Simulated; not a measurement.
# Si2P4, PBEsol: a self-consistent calculation at fixed positions

Program: an electronic-structure code (development build), plane waves with its own PAW datasets. The cell is a known structure type with other elements put in, at an estimated volume. It was generated, and needn't be a real material.

## Input

Lengths are in Å, energies in eV and positions fractional. Keys for the starting density, mixing and convergence are left out.

```yaml
crystal:
  lattice:
    - [3.245556, 2.863467, 0.0]
    - [3.245556, -2.863467, 0.0]
    - [2.838993, 0.0, -4.993476]
  atoms:
    - { symbol: Si, position: [0.5, 0.0, 0.0] }
    - { symbol: Si, position: [0.0, 0.5, 0.5] }
    - { symbol: P, position: [0.3148, 0.0842, 0.6639] }
    - { symbol: P, position: [0.9158, 0.6852, 0.8361] }
    - { symbol: P, position: [0.6852, 0.9158, 0.3361] }
    - { symbol: P, position: [0.0842, 0.3148, 0.1639] }
kpoints:
  mp_grid: { grid: [5, 5, 4], shift: [0.0, 0.0, 0.0] }
magnetization:
  spin_polarized: false
scf:
  occupations: { method: fermi_dirac }
  lower_state_search: "off"
hamiltonian:
  pseudopotentials: { kind: paw }
  xc: pbesol
basis:
  ecutwfc: 420
```

## Result

- Free energy: -4201.5990 eV per cell, -700.2665 eV per atom (its zero depends on the PAW datasets)
- Energy extrapolated to zero smearing: -4201.5490 eV per cell
- Valence electrons: 28
- k-points at the start of the run: 33
- Spin: not polarised

Electrons near each atom are the smooth valence density's integral over a sphere (radii in Å: Si 1.40, P 1.39). The spheres may overlap, only waves up to 11 Å⁻¹ are summed, and the values aren't ionic charges.

| Atom | Electrons |
|---|---|
| Si 1 | 3.84 |
| Si 2 | 3.84 |
| P 3 | 4.93 |
| P 4 | 4.93 |
| P 5 | 4.93 |
| P 6 | 4.93 |

Long-wave Fourier components of the smooth valence density, as its integral over the cell times exp(-iG·r), in electrons:

| h k l | d, Å | Re | Im |
|---|---|---|---|
| 0 1 0 | 4.019 | 2.61 | 0.00 |
| 1 0 0 | 4.019 | 2.61 | 0.00 |
| 0 1 1 | 3.866 | -1.61 | 0.00 |
| 1 0 1 | 3.866 | 1.61 | 0.00 |
| 1 -1 0 | 2.864 | -1.05 | 0.00 |
| 1 1 0 | 2.821 | -6.66 | 0.00 |
| 0 1 -1 | 2.701 | 0.77 | 0.00 |
| 1 0 -1 | 2.701 | -0.77 | 0.00 |
| 1 1 2 | 2.620 | -2.02 | 0.00 |
| 0 1 2 | 2.564 | -3.42 | 0.00 |
| 1 0 2 | 2.564 | -3.42 | 0.00 |
| 0 0 2 | 2.497 | -1.06 | 0.00 |
| 1 -1 1 | 2.484 | 3.58 | 0.00 |
| 1 -1 -1 | 2.484 | -3.58 | 0.00 |

This state isn't known to be the ground state.
